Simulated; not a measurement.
# Bi2Cl3Cu2S2, r2SCAN: a self-consistent calculation at fixed positions

Program: an electronic-structure code (development build), plane waves with its own PAW datasets. The cell is a crystal's, with a point defect. It was generated, and needn't be a real material.

## Input

Lengths are in Å, energies in eV and positions fractional. Keys for the starting density, mixing and convergence are left out.

```yaml
crystal:
  lattice:
    - [4.07123, -0.044496, 0.005589]
    - [2.107287, -6.505624, 0.030276]
    - [-0.012106, 0.036956, -8.631462]
  atoms:
    - { symbol: Bi, position: [0.304761, 0.401703, 0.756769] }
    - { symbol: Bi, position: [0.722665, 0.601858, 0.24923] }
    - { symbol: Cl, position: [0.341504, 0.290037, 0.443404] }
    - { symbol: Cl, position: [0.662715, 0.703691, 0.93807] }
    - { symbol: Cl, position: [0.637938, 0.71013, 0.573893] }
    - { symbol: Cu, position: [0.011296, 0.995801, 0.49591], spin: 1.0 }
    - { symbol: Cu, position: [0.013642, 0.987254, 0.983792], spin: -1.0 }
    - { symbol: S, position: [0.924089, 0.119227, 0.750973] }
    - { symbol: S, position: [0.049157, 0.887525, 0.236547] }
kpoints:
  mp_grid: { grid: [5, 3, 2], shift: [0.5, 0.0, 0.5] }
magnetization:
  spin_polarized: true
scf:
  occupations: { method: fermi_dirac, width: 0.038 }
hamiltonian:
  pseudopotentials: { kind: paw }
  xc: r2scan
basis:
  ecutwfc: 500
```

## Result

- Free energy: -43150.8750 eV per cell, -4794.5417 eV per atom (its zero depends on the PAW datasets)
- Energy extrapolated to zero smearing: -43150.8682 eV per cell
- Valence electrons: 101
- k-points at the start of the run: 15
- Spin: collinear
- Total spin moment of the cell: about -0.6 μB

Electrons near each atom are the smooth valence density's integral over a sphere (radii in Å: Bi 1.40, Cl 1.28, Cu 1.40, S 1.32). The spheres may overlap, only waves up to 11 Å⁻¹ are summed, and the values aren't ionic charges. The spin moments are the program's own, from other spheres that don't overlap.

| Atom | Electrons | Spin moment, μB |
|---|---|---|
| Bi 1 | 12.57 | -0.12 |
| Bi 2 | 12.54 | -0.01 |
| Cl 3 | 6.18 | -0.04 |
| Cl 4 | 6.20 | -0.01 |
| Cl 5 | 6.17 | -0.01 |
| Cu 6 | 18.28 | 0.00 |
| Cu 7 | 18.45 | -0.01 |
| S 8 | 5.39 | -0.01 |
| S 9 | 5.32 | -0.01 |

Long-wave Fourier components of the smooth valence density, as its integral over the cell times exp(-iG·r), in electrons:

| h k l | d, Å | Re | Im |
|---|---|---|---|
| 0 0 1 | 8.631 | -4.85 | 4.51 |
| 0 1 0 | 6.482 | 17.9 | 7.73 |
| 0 1 -1 | 5.204 | -12.4 | 5.79 |
| 0 1 1 | 5.162 | 13.9 | 6.30 |
| 0 0 2 | 4.316 | 14.2 | 7.15 |
| 1 1 0 | 3.908 | 22.9 | -3.50 |
| 1 0 0 | 3.859 | 25.7 | 2.07 |
| 0 1 -2 | 3.606 | 34.5 | 1.61 |
| 0 1 2 | 3.578 | 42.1 | 6.16 |
| 1 1 -1 | 3.567 | 13.3 | -3.55 |
| 1 1 1 | 3.553 | -8.51 | 0.08 |
| 1 0 1 | 3.523 | 13.6 | 1.43 |
| 1 0 -1 | 3.523 | -8.34 | 4.97 |
| 0 2 0 | 3.241 | 25.7 | 0.95 |

This state isn't known to be the ground state.
